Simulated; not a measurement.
# HfFeP2O8, a composed functional: a self-consistent calculation at fixed positions

Program: an electronic-structure code (development build), plane waves with its own PAW datasets. The cell is a known structure type with other elements put in, at an estimated volume. It was generated, and needn't be a real material.

## Input

Lengths are in Å, energies in eV and positions fractional. Keys for the starting density, mixing and convergence are left out.

```yaml
crystal:
  lattice:
    - [3.91681617, 2.51661695, 0.0]
    - [3.91681617, -2.51661695, 0.0]
    - [0.62111876, 0.0, -7.43087353]
  atoms:
    - { symbol: Hf, position: [0.0, 0.0, 0.0] }
    - { symbol: Fe, position: [0.0, 0.0, 0.5] }
    - { symbol: P, position: [0.6294, 0.6294, 0.7101] }
    - { symbol: P, position: [0.3706, 0.3706, 0.2899] }
    - { symbol: O, position: [0.2852, 0.7632, 0.6877] }
    - { symbol: O, position: [0.2368, 0.7148, 0.3123] }
    - { symbol: O, position: [0.7148, 0.2368, 0.3123] }
    - { symbol: O, position: [0.7632, 0.2852, 0.6877] }
    - { symbol: O, position: [0.7652, 0.7652, 0.5608] }
    - { symbol: O, position: [0.2348, 0.2348, 0.4392] }
    - { symbol: O, position: [0.6862, 0.6862, 0.8878] }
    - { symbol: O, position: [0.3138, 0.3138, 0.1122] }
kpoints:
  mp_grid: { grid: [4, 4, 3], shift: [0.5, 0.5, 0.0] }
magnetization:
  spin_polarized: false
scf:
  occupations: { method: fermi_dirac }
  lower_state_search: "off"
hamiltonian:
  pseudopotentials: { kind: paw }
  xc: { exchange: { slater: 0.79, rpbe: 0.21 }, correlation: pbe }
basis:
  ecutwfc: 420
```

## Result

- Free energy: -25732.6589 eV per cell, -2144.3882 eV per atom (its zero depends on the PAW datasets)
- Energy extrapolated to zero smearing: -25732.5053 eV per cell
- Valence electrons: 100
- k-points at the start of the run: 16
- Spin: not polarised

Electrons near each atom are the smooth valence density's integral over a sphere (radii in Å: Hf 1.40, Fe 1.40, P 1.39, O 0.95). The spheres may overlap, only waves up to 11 Å⁻¹ are summed, and the values aren't ionic charges.

| Atom | Electrons |
|---|---|
| Hf 1 | 23.28 |
| Fe 2 | 16.86 |
| P 3 | 11.46 |
| P 4 | 11.46 |
| O 5 | 5.92 |
| O 6 | 5.92 |
| O 7 | 5.92 |
| O 8 | 5.92 |
| O 9 | 5.95 |
| O 10 | 5.95 |
| O 11 | 5.91 |
| O 12 | 5.91 |

Long-wave Fourier components of the smooth valence density, as its integral over the cell times exp(-iG·r), in electrons:

| h k l | d, Å | Re | Im |
|---|---|---|---|
| 0 0 1 | 7.431 | -4.04 | 0.00 |
| 1 0 0 | 4.230 | 25.3 | 0.00 |
| 0 1 0 | 4.230 | 25.3 | 0.00 |
| 1 1 0 | 3.903 | 34.3 | 0.00 |
| 1 0 1 | 3.750 | -8.81 | 0.00 |
| 0 1 1 | 3.750 | -8.81 | 0.00 |
| 0 0 2 | 3.715 | 22.4 | 0.00 |
| 1 0 -1 | 3.607 | 16.9 | 0.00 |
| 0 1 -1 | 3.607 | 16.9 | 0.00 |
| 1 1 1 | 3.580 | 16.9 | 0.00 |
| 1 1 -1 | 3.343 | -9.34 | 0.00 |
| 1 0 2 | 2.856 | 29.4 | 0.00 |
| 0 1 2 | 2.856 | 29.4 | 0.00 |
| 1 1 2 | 2.811 | 11.2 | 0.00 |

This state isn't known to be the ground state.
